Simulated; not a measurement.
# Ba2P2Ag2, r2SCAN: a self-consistent calculation at fixed positions

Program: an electronic-structure code (development build), plane waves with its own PAW datasets. The cell matches entry 7209317 of the Crystallography Open Database, at 1.019 times its volume per atom.

## Input

Lengths are in Å, energies in eV and positions fractional. Keys for the starting density, mixing and convergence are left out.

```yaml
crystal:
  lattice:
    - [2.262163, 3.918181, 0.0]
    - [-2.262163, 3.918181, 0.0]
    - [0.0, 0.0, 8.883618]
  atoms:
    - { symbol: Ba, position: [0.0, 0.0, 0.0] }
    - { symbol: Ba, position: [0.0, 0.0, 0.5] }
    - { symbol: P, position: [0.3333, 0.3334, 0.25] }
    - { symbol: P, position: [0.6666, 0.6667, 0.75] }
    - { symbol: Ag, position: [0.3333, 0.3334, 0.75] }
    - { symbol: Ag, position: [0.6666, 0.6667, 0.25] }
kpoints:
  mp_grid: { grid: [5, 5, 2], shift: [0.0, 0.0, 0.0] }
magnetization:
  spin_polarized: false
scf:
  occupations: { method: methfessel_paxton, width: 0.0994 }
  lower_state_search: "off"
hamiltonian:
  pseudopotentials: { kind: paw }
  xc: r2scan
basis:
  ecutwfc: 500
```

## Result

- Free energy: -28660.4336 eV per cell, -4776.7389 eV per atom (its zero depends on the PAW datasets)
- Energy extrapolated to zero smearing: -28660.4336 eV per cell
- Valence electrons: 68
- k-points at the start of the run: 18
- Spin: not polarised

Electrons near each atom are the smooth valence density's integral over a sphere (radii in Å: Ba 1.40, P 1.39, Ag 1.40). The spheres may overlap, only waves up to 11 Å⁻¹ are summed, and the values aren't ionic charges.

| Atom | Electrons |
|---|---|
| Ba 1 | 7.36 |
| Ba 2 | 7.36 |
| P 3 | 4.46 |
| P 4 | 4.46 |
| Ag 5 | 18.14 |
| Ag 6 | 18.14 |

Long-wave Fourier components of the smooth valence density, as its integral over the cell times exp(-iG·r), in electrons:

| h k l | d, Å | Re | Im |
|---|---|---|---|
| 0 0 2 | 4.442 | -26.2 | 0.00 |
| 0 1 0 | 3.918 | -7.57 | 0.01 |
| 1 0 0 | 3.918 | -7.57 | -0.01 |
| 1 1 0 | 3.918 | -7.56 | 0.00 |
| 0 1 1 | 3.585 | 20.0 | -0.01 |
| 0 1 -1 | 3.585 | -20.0 | 0.01 |
| 1 0 1 | 3.585 | 20.0 | 0.01 |
| 1 0 -1 | 3.585 | -20.0 | -0.01 |
| 1 1 1 | 3.585 | -20.0 | 0.00 |
| 1 1 -1 | 3.585 | 20.0 | 0.00 |
| 0 1 2 | 2.938 | 20.7 | 0.00 |
| 0 1 -2 | 2.938 | 20.7 | 0.00 |
| 1 0 2 | 2.938 | 20.7 | 0.00 |
| 1 0 -2 | 2.938 | 20.7 | 0.00 |

This state isn't known to be the ground state.
